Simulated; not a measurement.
# K2La2Ti2O8, BLYP: a self-consistent calculation at fixed positions

Program: an electronic-structure code (development build), plane waves with its own PAW datasets. The cell is a slab in vacuum. It was generated, and needn't be a real material.

## Input

Lengths are in Å, energies in eV and positions fractional. Keys for the starting density, mixing and convergence are left out.

```yaml
crystal:
  lattice:
    - [3.796948, 0.0, 0.0]
    - [0.251121, -12.974334, 0.0]
    - [0.0, 0.0, 14.71884]
  atoms:
    - { symbol: K, position: [0.250723, 0.600916, 0.064712] }
    - { symbol: K, position: [0.743031, 0.416926, 0.19904] }
    - { symbol: La, position: [0.226921, 0.894651, 0.065654] }
    - { symbol: La, position: [0.739326, 0.113181, 0.197805] }
    - { symbol: Ti, position: [0.73141, 0.753193, 0.188277] }
    - { symbol: Ti, position: [0.221002, 0.252254, 0.07071] }
    - { symbol: O, position: [0.709738, 0.768591, 0.052594] }
    - { symbol: O, position: [0.196444, 0.775095, 0.187247] }
    - { symbol: O, position: [0.233048, 0.228879, 0.190517] }
    - { symbol: O, position: [0.725974, 0.237025, 0.070605] }
    - { symbol: O, position: [0.250867, 0.397404, 0.05945] }
    - { symbol: O, position: [0.737381, 0.615039, 0.195001] }
    - { symbol: O, position: [0.212646, 0.062095, 0.064784] }
    - { symbol: O, position: [0.750529, 0.939339, 0.192967] }
kpoints:
  mp_grid: { grid: [5, 2, 1], shift: [0.0, 0.0, 0.0] }
magnetization:
  spin_polarized: false
scf:
  occupations: { method: fermi_dirac }
  lower_state_search: "off"
hamiltonian:
  pseudopotentials: { kind: paw }
  xc: blyp
basis:
  ecutwfc: 420
```

## Result

- Free energy: -25209.3415 eV per cell, -1800.6672 eV per atom (its zero depends on the PAW datasets)
- Energy extrapolated to zero smearing: -25209.3414 eV per cell
- Valence electrons: 112
- k-points at the start of the run: 6
- Spin: not polarised

Electrons near each atom are the smooth valence density's integral over a sphere (radii in Å: K 1.40, La 1.40, Ti 1.40, O 0.95). The spheres may overlap, only waves up to 11 Å⁻¹ are summed, and the values aren't ionic charges.

| Atom | Electrons |
|---|---|
| K 1 | 7.88 |
| K 2 | 7.85 |
| La 3 | 8.35 |
| La 4 | 8.30 |
| Ti 5 | 11.95 |
| Ti 6 | 12.03 |
| O 7 | 5.64 |
| O 8 | 5.78 |
| O 9 | 5.76 |
| O 10 | 5.75 |
| O 11 | 5.57 |
| O 12 | 5.64 |
| O 13 | 5.62 |
| O 14 | 5.61 |

Long-wave Fourier components of the smooth valence density, as its integral over the cell times exp(-iG·r), in electrons:

| h k l | d, Å | Re | Im |
|---|---|---|---|
| 0 0 1 | 14.719 | 69.5 | -72.9 |
| 0 1 0 | 12.974 | 6.14 | 0.74 |
| 0 1 1 | 9.733 | 6.67 | -6.50 |
| 0 1 -1 | 9.733 | 0.61 | 1.77 |
| 0 0 2 | 7.359 | -3.44 | -70.8 |
| 0 2 0 | 6.487 | -22.9 | 0.32 |
| 0 1 2 | 6.401 | -0.83 | -11.5 |
| 0 1 -2 | 6.401 | -0.29 | -3.66 |
| 0 2 1 | 5.936 | -16.6 | 16.8 |
| 0 2 -1 | 5.936 | -13.5 | -13.0 |
| 0 0 3 | 4.906 | -24.7 | -21.2 |
| 0 2 2 | 4.866 | 0.08 | 20.0 |
| 0 2 -2 | 4.866 | -0.20 | -12.6 |
| 0 1 3 | 4.589 | -10.6 | -7.96 |

This state isn't known to be the ground state.
